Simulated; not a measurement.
# IrInSr2O6, PBE +U with spin-orbit coupling: a self-consistent calculation at fixed positions

Program: an electronic-structure code (development build), plane waves with its own PAW datasets. The cell is a known structure type with other elements put in, at an estimated volume. It was generated, and needn't be a real material.

## Input

Lengths are in Å, energies in eV and positions fractional. Keys for the starting density, mixing and convergence are left out.

```yaml
crystal:
  lattice:
    - [0.0, 4.11754371, 4.11754371]
    - [4.11754371, 0.0, 4.11754371]
    - [4.11754371, 4.11754371, 0.0]
  atoms:
    - { symbol: Ir, position: [0.0, 0.0, 0.0] }
    - { symbol: In, position: [0.5, 0.5, 0.5] }
    - { symbol: Sr, position: [0.25, 0.25, 0.25] }
    - { symbol: Sr, position: [0.75, 0.75, 0.75] }
    - { symbol: O, position: [0.762292298, 0.237707702, 0.237707702] }
    - { symbol: O, position: [0.237707702, 0.762292298, 0.762292298] }
    - { symbol: O, position: [0.237707702, 0.762292298, 0.237707702] }
    - { symbol: O, position: [0.762292298, 0.237707702, 0.762292298] }
    - { symbol: O, position: [0.237707702, 0.237707702, 0.762292298] }
    - { symbol: O, position: [0.762292298, 0.762292298, 0.237707702] }
kpoints:
  mp_grid: { grid: [4, 4, 4], shift: [0.0, 0.0, 0.0] }
magnetization:
  noncollinear: true
  spin_orbit: true
scf:
  occupations: { method: fermi_dirac, width: 0.0193 }
hamiltonian:
  pseudopotentials: { kind: paw_fr }
  xc: pbe
  hubbard:
    projectors: all-electron-ortho-atomic
    sites: [{ species: Ir, l: d, u_eff: 3.75 }]
basis:
  ecutwfc: 420
```

## Result

- Free energy: -28061.3495 eV per cell, -2806.1349 eV per atom (its zero depends on the PAW datasets)
- Energy extrapolated to zero smearing: -28061.3495 eV per cell
- Valence electrons: 86
- k-points at the start of the run: 8
- Spin: spinor wavefunctions, with every site's spin moment under 0.01 μB

Electrons near each atom are the smooth valence density's integral over a sphere (radii in Å: Ir 1.40, In 1.40, Sr 1.40, O 0.95). The spheres may overlap, only waves up to 11 Å⁻¹ are summed, and the values aren't ionic charges.

| Atom | Electrons |
|---|---|
| Ir 1 | 16.65 |
| In 2 | 11.63 |
| Sr 3 | 7.96 |
| Sr 4 | 7.96 |
| O 5 | 5.69 |
| O 6 | 5.69 |
| O 7 | 5.69 |
| O 8 | 5.69 |
| O 9 | 5.69 |
| O 10 | 5.69 |

Eigenvalues of the Hubbard occupation matrices (spin and orbital together):

- Ir 1 5d: 0.47 0.47 0.47 0.47 0.47 0.47 0.99 0.99 0.99 0.99

Long-wave Fourier components of the smooth valence density, as the integral over the cell of the density times exp(-iG·r), in electrons:

| h k l | d, Å | Re | Im |
|---|---|---|---|
| 0 0 1 | 4.755 | 5.73 | 0.00 |
| 0 1 0 | 4.755 | 5.73 | 0.00 |
| 1 0 0 | 4.755 | 5.73 | 0.00 |
| 1 1 1 | 4.755 | 5.73 | 0.00 |
| 0 1 1 | 4.117 | 19.6 | 0.00 |
| 1 0 1 | 4.117 | 19.6 | 0.00 |
| 1 1 0 | 4.117 | 19.6 | 0.00 |
| 0 1 -1 | 2.912 | 16.9 | 0.00 |
| 1 0 -1 | 2.912 | 16.9 | 0.00 |
| 1 1 2 | 2.912 | 16.9 | 0.00 |
| 1 2 1 | 2.912 | 16.9 | 0.00 |
| 1 -1 0 | 2.912 | 16.9 | 0.00 |
| 2 1 1 | 2.912 | 16.9 | 0.00 |
| 0 1 2 | 2.483 | 1.01 | 0.00 |

This state isn't known to be the ground state.
